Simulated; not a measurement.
# Ga8Ca4Al8, PBE: a self-consistent calculation at fixed positions

Program: an electronic-structure code (development build), plane waves with its own PAW datasets. The cell is a slab in vacuum. It was generated, and needn't be a real material.

## Input

Lengths are in Å, energies in eV and positions fractional. Keys for the starting density, mixing and convergence are left out.

```yaml
crystal:
  lattice:
    - [6.178403, 0.0, 0.0]
    - [1.476778, 4.00334, 0.0]
    - [0.0, 0.0, 23.631471]
  atoms:
    - { symbol: Ga, position: [0.29346, 0.358711, 0.04456] }
    - { symbol: Ga, position: [0.558557, 0.216202, 0.211932] }
    - { symbol: Ga, position: [0.813861, 0.085261, 0.378614] }
    - { symbol: Ga, position: [0.067245, 0.984076, 0.548924] }
    - { symbol: Ga, position: [0.897629, 0.560147, 0.084523] }
    - { symbol: Ga, position: [0.166978, 0.413014, 0.250951] }
    - { symbol: Ga, position: [0.416389, 0.298067, 0.416541] }
    - { symbol: Ga, position: [0.672427, 0.175538, 0.58745] }
    - { symbol: Ca, position: [0.227954, 0.875992, 0.150197] }
    - { symbol: Ca, position: [0.482461, 0.732753, 0.313099] }
    - { symbol: Ca, position: [0.745393, 0.624659, 0.485392] }
    - { symbol: Ca, position: [0.013847, 0.497186, 0.650737] }
    - { symbol: Al, position: [0.51943, 0.754004, 0.021505] }
    - { symbol: Al, position: [0.793415, 0.607046, 0.187636] }
    - { symbol: Al, position: [0.062677, 0.466042, 0.356127] }
    - { symbol: Al, position: [0.304007, 0.342773, 0.525241] }
    - { symbol: Al, position: [0.662504, 0.167056, 0.106474] }
    - { symbol: Al, position: [0.914313, 0.036827, 0.275441] }
    - { symbol: Al, position: [0.182713, 0.910706, 0.440541] }
    - { symbol: Al, position: [0.432607, 0.783831, 0.613684] }
kpoints:
  mp_grid: { grid: [3, 5, 1], shift: [0.5, 0.0, 0.0] }
magnetization:
  spin_polarized: false
scf:
  occupations: { method: fermi_dirac }
  lower_state_search: "off"
hamiltonian:
  pseudopotentials: { kind: paw }
  xc: pbe
basis:
  ecutwfc: 420
```

## Result

- Free energy: -41835.4409 eV per cell, -2091.7720 eV per atom (its zero depends on the PAW datasets)
- Energy extrapolated to zero smearing: -41835.3244 eV per cell
- Valence electrons: 168
- k-points at the start of the run: 8
- Spin: not polarised

Electrons near each atom are the smooth valence density's integral over a sphere (radii in Å: Ga 1.40, Ca 1.40, Al 1.40). The spheres may overlap, only waves up to 11 Å⁻¹ are summed, and the values aren't ionic charges.

| Atom | Electrons |
|---|---|
| Ga 1 | 12.11 |
| Ga 2 | 12.34 |
| Ga 3 | 12.29 |
| Ga 4 | 12.28 |
| Ga 5 | 12.24 |
| Ga 6 | 12.29 |
| Ga 7 | 12.30 |
| Ga 8 | 12.17 |
| Ca 9 | 8.46 |
| Ca 10 | 8.47 |
| Ca 11 | 8.44 |
| Ca 12 | 8.35 |
| Al 13 | 1.92 |
| Al 14 | 2.17 |
| Al 15 | 2.18 |
| Al 16 | 2.13 |
| Al 17 | 2.16 |
| Al 18 | 2.17 |
| Al 19 | 2.14 |
| Al 20 | 1.98 |

Long-wave Fourier components of the smooth valence density, as its integral over the cell times exp(-iG·r), in electrons:

| h k l | d, Å | Re | Im |
|---|---|---|---|
| 0 0 1 | 23.631 | -34.7 | -59.1 |
| 0 0 2 | 11.816 | 15.8 | -31.4 |
| 0 0 3 | 7.877 | 1.80 | 1.50 |
| 0 0 4 | 5.908 | -9.30 | -17.7 |
| 1 0 0 | 5.797 | 0.89 | -1.70 |
| 1 0 1 | 5.630 | -8.53 | -4.17 |
| 1 0 -1 | 5.630 | 6.82 | -28.0 |
| 1 0 2 | 5.204 | 2.31 | -9.79 |
| 1 0 -2 | 5.204 | 8.32 | 20.7 |
| 0 0 5 | 4.726 | 17.5 | -15.5 |
| 1 0 3 | 4.669 | 1.47 | -2.06 |
| 1 0 -3 | 4.669 | -0.97 | -1.52 |
| 1 0 4 | 4.138 | -4.66 | -29.2 |
| 1 0 -4 | 4.138 | -6.92 | -3.81 |

This state isn't known to be the ground state.
